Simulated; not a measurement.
# Cl8Tl2PdHg2, r2SCAN: a self-consistent calculation at fixed positions

Program: an electronic-structure code (development build), plane waves with its own PAW datasets. The cell is a slab in vacuum. It was generated, and needn't be a real material.

## Input

Lengths are in Å, energies in eV and positions fractional. Keys for the starting density, mixing and convergence are left out.

```yaml
crystal:
  lattice:
    - [6.913028, 0.0, 0.0]
    - [3.145639, -9.378497, 0.0]
    - [0.0, 0.0, 16.148071]
  atoms:
    - { symbol: Cl, position: [0.202364, 0.744998, 0.249962] }
    - { symbol: Cl, position: [0.449438, 0.404112, 0.298556] }
    - { symbol: Tl, position: [0.486591, 0.840872, 0.06167] }
    - { symbol: Tl, position: [0.704668, 0.220829, 0.145503] }
    - { symbol: Pd, position: [0.287261, 0.07563, 0.268064] }
    - { symbol: Cl, position: [0.411812, 0.492173, 0.038648] }
    - { symbol: Cl, position: [0.818999, 0.57545, 0.145551] }
    - { symbol: Hg, position: [0.495263, 0.688766, 0.310798] }
    - { symbol: Hg, position: [0.089204, 0.485941, 0.221398] }
    - { symbol: Cl, position: [0.966904, 0.896208, 0.060065] }
    - { symbol: Cl, position: [0.024838, 0.214496, 0.320969] }
    - { symbol: Cl, position: [0.248703, 0.19501, 0.134367] }
    - { symbol: Cl, position: [0.624846, 0.955773, 0.246152] }
kpoints:
  mp_grid: { grid: [3, 2, 1], shift: [0.5, 0.0, 0.0] }
magnetization:
  spin_polarized: false
scf:
  occupations: { method: fermi_dirac }
  lower_state_search: "off"
hamiltonian:
  pseudopotentials: { kind: paw }
  xc: r2scan
basis:
  ecutwfc: 500
```

## Result

- Free energy: -66231.6940 eV per cell, -5094.7457 eV per atom (its zero depends on the PAW datasets)
- Energy extrapolated to zero smearing: -66231.5690 eV per cell
- Valence electrons: 140
- k-points at the start of the run: 4
- Spin: not polarised

Electrons near each atom are the smooth valence density's integral over a sphere (radii in Å: Cl 1.28, Tl 1.40, Pd 1.40, Hg 1.40). The spheres may overlap, only waves up to 11 Å⁻¹ are summed, and the values aren't ionic charges.

| Atom | Electrons |
|---|---|
| Cl 1 | 6.32 |
| Cl 2 | 6.12 |
| Tl 3 | 11.06 |
| Tl 4 | 11.08 |
| Pd 5 | 17.39 |
| Cl 6 | 6.07 |
| Cl 7 | 6.30 |
| Hg 8 | 18.56 |
| Hg 9 | 18.53 |
| Cl 10 | 6.08 |
| Cl 11 | 6.37 |
| Cl 12 | 6.12 |
| Cl 13 | 6.21 |

Long-wave Fourier components of the smooth valence density, as its integral over the cell times exp(-iG·r), in electrons:

| h k l | d, Å | Re | Im |
|---|---|---|---|
| 0 0 1 | 16.148 | 30.7 | -111 |
| 0 1 0 | 9.379 | -4.90 | 4.88 |
| 0 1 1 | 8.110 | 1.68 | 7.27 |
| 0 1 -1 | 8.110 | 2.71 | -4.58 |
| 0 0 2 | 8.074 | -55.5 | -21.0 |
| 1 0 0 | 6.554 | -19.2 | -23.0 |
| 1 1 0 | 6.415 | -11.0 | -18.7 |
| 0 1 2 | 6.119 | -0.18 | 6.53 |
| 0 1 -2 | 6.119 | 15.6 | 7.90 |
| 1 0 1 | 6.073 | -22.6 | 15.5 |
| 1 0 -1 | 6.073 | 20.7 | -7.17 |
| 1 1 1 | 5.962 | -18.8 | 22.3 |
| 1 1 -1 | 5.962 | 14.2 | -6.07 |
| 0 0 3 | 5.383 | 13.0 | 24.2 |

This state isn't known to be the ground state.
